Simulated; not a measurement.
# In4O8Cd2Si, r2SCAN: a self-consistent calculation at fixed positions

Program: an electronic-structure code (development build), plane waves with its own PAW datasets. The cell is a crystal's, with a point defect. It was generated, and needn't be a real material.

## Input

Lengths are in Å, energies in eV and positions fractional. Keys for the starting density, mixing and convergence are left out.

```yaml
crystal:
  lattice:
    - [0.192232, 4.697316, 4.656187]
    - [4.780474, 0.078747, 4.769672]
    - [4.614114, 4.64444, 0.245107]
  atoms:
    - { symbol: In, position: [0.624508, 0.626107, 0.629861] }
    - { symbol: In, position: [0.128969, 0.624142, 0.625386] }
    - { symbol: In, position: [0.629134, 0.622957, 0.119663] }
    - { symbol: In, position: [0.623415, 0.124835, 0.630329] }
    - { symbol: O, position: [0.861718, 0.861988, 0.874826] }
    - { symbol: O, position: [0.850726, 0.38495, 0.378853] }
    - { symbol: O, position: [0.861324, 0.868802, 0.400875] }
    - { symbol: O, position: [0.388445, 0.849756, 0.382297] }
    - { symbol: O, position: [0.402362, 0.868043, 0.867653] }
    - { symbol: O, position: [0.390048, 0.376619, 0.383135] }
    - { symbol: O, position: [0.856979, 0.405456, 0.868911] }
    - { symbol: O, position: [0.377699, 0.389916, 0.854392] }
    - { symbol: Cd, position: [0.995044, 0.000406, 0.99962] }
    - { symbol: Cd, position: [0.244316, 0.250848, 0.263904] }
    - { symbol: Si, position: [0.915092, 0.239848, 0.226779] }
kpoints:
  mp_grid: { grid: [4, 4, 4], shift: [0.5, 0.0, 0.5] }
magnetization:
  spin_polarized: false
scf:
  occupations: { method: fermi_dirac }
  lower_state_search: "off"
hamiltonian:
  pseudopotentials: { kind: paw }
  xc: r2scan
basis:
  ecutwfc: 500
```

## Result

- Free energy: -44163.7728 eV per cell, -2944.2515 eV per atom (its zero depends on the PAW datasets)
- Energy extrapolated to zero smearing: -44163.7185 eV per cell
- Valence electrons: 144
- k-points at the start of the run: 32
- Spin: not polarised

Electrons near each atom are the smooth valence density's integral over a sphere (radii in Å: In 1.40, O 0.95, Cd 1.40, Si 1.40). The spheres may overlap, only waves up to 11 Å⁻¹ are summed, and the values aren't ionic charges.

| Atom | Electrons |
|---|---|
| In 1 | 11.53 |
| In 2 | 11.51 |
| In 3 | 11.83 |
| In 4 | 11.76 |
| O 5 | 5.69 |
| O 6 | 6.05 |
| O 7 | 5.72 |
| O 8 | 5.67 |
| O 9 | 5.71 |
| O 10 | 5.68 |
| O 11 | 5.73 |
| O 12 | 5.69 |
| Cd 13 | 19.00 |
| Cd 14 | 19.08 |
| Si 15 | 5.66 |

Long-wave Fourier components of the smooth valence density, as its integral over the cell times exp(-iG·r), in electrons:

| h k l | d, Å | Re | Im |
|---|---|---|---|
| 1 1 1 | 5.518 | -0.92 | -1.46 |
| 0 1 0 | 5.395 | -0.08 | -2.45 |
| 1 0 0 | 5.218 | 1.90 | 2.27 |
| 0 0 1 | 5.138 | 0.21 | -2.20 |
| 1 0 1 | 4.630 | 1.59 | -0.45 |
| 0 1 1 | 4.591 | -3.50 | 0.99 |
| 1 1 0 | 4.579 | 0.59 | -1.93 |
| 1 2 1 | 3.376 | 28.0 | 0.50 |
| 2 1 1 | 3.303 | 28.6 | 0.27 |
| 1 1 2 | 3.266 | 27.3 | -0.83 |
| 1 -1 0 | 3.253 | 28.3 | 2.09 |
| 0 1 -1 | 3.211 | 29.8 | 1.75 |
| 1 0 -1 | 3.123 | 27.4 | 4.44 |
| 2 2 1 | 2.849 | 20.9 | -22.1 |

This state isn't known to be the ground state.
